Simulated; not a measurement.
# Li3CuO2F2B, r2SCAN: a self-consistent calculation at fixed positions

Program: an electronic-structure code (development build), plane waves with its own PAW datasets. The cell is a stack of two films. It was generated, and needn't be a real material.

## Input

Lengths are in Å, energies in eV and positions fractional. Keys for the starting density, mixing and convergence are left out.

```yaml
crystal:
  lattice:
    - [3.279752, 0.018361, -0.055009]
    - [1.667194, 4.899883, -0.110946]
    - [-0.104131, -0.10616, 6.234287]
  atoms:
    - { symbol: Li, position: [0.178353, 0.07164, 0.222374] }
    - { symbol: Li, position: [0.629468, 0.27242, 0.458802] }
    - { symbol: Cu, position: [0.910873, 0.561717, 0.066323], spin: 1.0 }
    - { symbol: O, position: [0.755439, 0.953395, 0.261357] }
    - { symbol: O, position: [0.003636, 0.374141, 0.403062] }
    - { symbol: F, position: [0.299357, 0.502239, 0.820204] }
    - { symbol: F, position: [0.032478, 0.043372, 0.68326] }
    - { symbol: B, position: [0.95238, 0.243186, 0.898847] }
    - { symbol: Li, position: [0.654159, 0.782056, 0.752889] }
kpoints:
  mp_grid: { grid: [6, 4, 3], shift: [0.5, 0.5, 0.5] }
magnetization:
  spin_polarized: true
scf:
  occupations: { method: fermi_dirac }
hamiltonian:
  pseudopotentials: { kind: paw }
  xc: r2scan
basis:
  ecutwfc: 500
```

## Result

- Free energy: -10157.0773 eV per cell, -1128.5641 eV per atom (its zero depends on the PAW datasets)
- Energy extrapolated to zero smearing: -10157.0686 eV per cell
- Valence electrons: 57
- k-points at the start of the run: 36
- Spin: collinear
- Total spin moment of the cell: about 1.0 μB

Electrons near each atom are the smooth valence density's integral over a sphere (radii in Å: Li 1.40, Cu 1.40, O 0.95, F 0.96, B 1.15). The spheres may overlap, only waves up to 11 Å⁻¹ are summed, and the values aren't ionic charges. The spin moments are the program's own, from other spheres that don't overlap.

| Atom | Electrons | Spin moment, μB |
|---|---|---|
| Li 1 | 4.82 | 0.00 |
| Li 2 | 4.94 | 0.00 |
| Cu 3 | 18.66 | 0.10 |
| O 4 | 5.56 | 0.25 |
| O 5 | 5.57 | 0.46 |
| F 6 | 6.71 | 0.00 |
| F 7 | 6.72 | 0.01 |
| B 8 | 2.58 | 0.01 |
| Li 9 | 2.77 | 0.00 |

Long-wave Fourier components of the smooth valence density, as its integral over the cell times exp(-iG·r), in electrons:

| h k l | d, Å | Re | Im |
|---|---|---|---|
| 0 0 1 | 6.229 | 11.0 | -3.65 |
| 0 1 0 | 4.888 | -12.2 | -0.76 |
| 0 1 -1 | 3.910 | -15.7 | 8.20 |
| 0 1 1 | 3.784 | -14.4 | 10.9 |
| 1 1 0 | 3.118 | -12.1 | -1.34 |
| 0 0 2 | 3.115 | -1.65 | -4.19 |
| 1 0 0 | 3.099 | 20.7 | 7.48 |
| 1 1 -1 | 2.837 | -11.3 | -11.7 |
| 1 0 -1 | 2.797 | -3.06 | 8.77 |
| 1 0 1 | 2.752 | 16.5 | -1.35 |
| 1 1 1 | 2.742 | -13.6 | 12.9 |
| 0 1 -2 | 2.668 | -22.4 | 0.28 |
| 0 1 2 | 2.587 | -9.02 | -1.75 |
| 0 2 0 | 2.444 | 18.6 | -5.93 |

This state isn't known to be the ground state.
